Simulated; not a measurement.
# Ni2Cr2O8, PBE +U: a self-consistent calculation at fixed positions

Program: an electronic-structure code (development build), plane waves with its own PAW datasets. The cell matches entry 1008082 of the Crystallography Open Database, at 0.987 times its volume per atom.

## Input

Lengths are in Å, energies in eV and positions fractional. Keys for the starting density, mixing and convergence are left out.

```yaml
crystal:
  lattice:
    - [2.72866551, 4.09996677, 0.0]
    - [2.72866551, -4.09996677, 0.0]
    - [0.0, 0.0, -6.11933853]
  atoms:
    - { symbol: Ni, position: [0.0, 0.0, 0.0], spin: 2.0 }
    - { symbol: Ni, position: [0.0, 0.0, 0.5], spin: -2.0 }
    - { symbol: Cr, position: [0.355, 0.645, 0.75], spin: 3.0 }
    - { symbol: Cr, position: [0.645, 0.355, 0.25], spin: -3.0 }
    - { symbol: O, position: [0.24, 0.76, 0.97] }
    - { symbol: O, position: [0.76, 0.24, 0.47] }
    - { symbol: O, position: [0.76, 0.24, 0.03] }
    - { symbol: O, position: [0.24, 0.76, 0.53] }
    - { symbol: O, position: [0.24, 0.28, 0.75] }
    - { symbol: O, position: [0.76, 0.72, 0.25] }
    - { symbol: O, position: [0.28, 0.24, 0.25] }
    - { symbol: O, position: [0.72, 0.76, 0.75] }
kpoints:
  mp_grid: { grid: [4, 4, 3], shift: [0.5, 0.5, 0.0] }
magnetization:
  spin_polarized: true
scf:
  occupations: { method: cold, width: 0.1369 }
hamiltonian:
  pseudopotentials: { kind: paw }
  xc: pbe
  hubbard:
    projectors: all-electron-ortho-atomic
    sites:
      - { species: Cr, l: d, u_eff: 3.11 }
      - { species: Ni, l: d, u_eff: 5.56 }
      - { species: O, l: p, u_eff: 1.57 }
basis:
  ecutwfc: 420
```

## Result

- Free energy: -22955.6279 eV per cell, -1912.9690 eV per atom (its zero depends on the PAW datasets)
- Energy extrapolated to zero smearing: -22955.6279 eV per cell
- Valence electrons: 112
- k-points at the start of the run: 16
- Spin: collinear
- Total spin moment of the cell: about 0.0 μB

Electrons near each atom are the smooth valence density's integral over a sphere (radii in Å: Ni 1.38, Cr 1.40, O 0.95). The spheres may overlap, only waves up to 11 Å⁻¹ are summed, and the values aren't ionic charges. The spin moments are the program's own, from other spheres that don't overlap.

| Atom | Electrons | Spin moment, μB |
|---|---|---|
| Ni 1 | 17.57 | 1.68 |
| Ni 2 | 17.58 | -1.68 |
| Cr 3 | 16.68 | 0.00 |
| Cr 4 | 16.68 | 0.00 |
| O 5 | 5.71 | 0.02 |
| O 6 | 5.71 | -0.02 |
| O 7 | 5.71 | 0.02 |
| O 8 | 5.71 | -0.02 |
| O 9 | 5.76 | 0.00 |
| O 10 | 5.76 | 0.00 |
| O 11 | 5.76 | 0.00 |
| O 12 | 5.76 | 0.00 |

Long-wave Fourier components of the smooth valence density, as its integral over the cell times exp(-iG·r), in electrons:

| h k l | d, Å | Re | Im |
|---|---|---|---|
| 0 1 0 | 4.543 | 17.2 | 0.00 |
| 1 0 0 | 4.543 | 17.2 | 0.00 |
| 1 -1 0 | 4.100 | 24.2 | 0.00 |
| 0 1 1 | 3.648 | -19.9 | 0.00 |
| 0 1 -1 | 3.648 | 19.9 | 0.00 |
| 1 0 1 | 3.648 | 19.9 | 0.00 |
| 1 0 -1 | 3.648 | -19.9 | 0.00 |
| 1 -1 1 | 3.406 | -23.3 | 0.00 |
| 1 -1 -1 | 3.406 | 23.3 | 0.00 |
| 0 0 2 | 3.060 | 7.13 | 0.00 |
| 1 1 0 | 2.729 | 42.7 | 0.00 |
| 1 0 2 | 2.538 | 36.5 | 0.00 |
| 1 0 -2 | 2.538 | 36.5 | 0.00 |
| 0 1 2 | 2.538 | 36.5 | 0.00 |

This state isn't known to be the ground state.
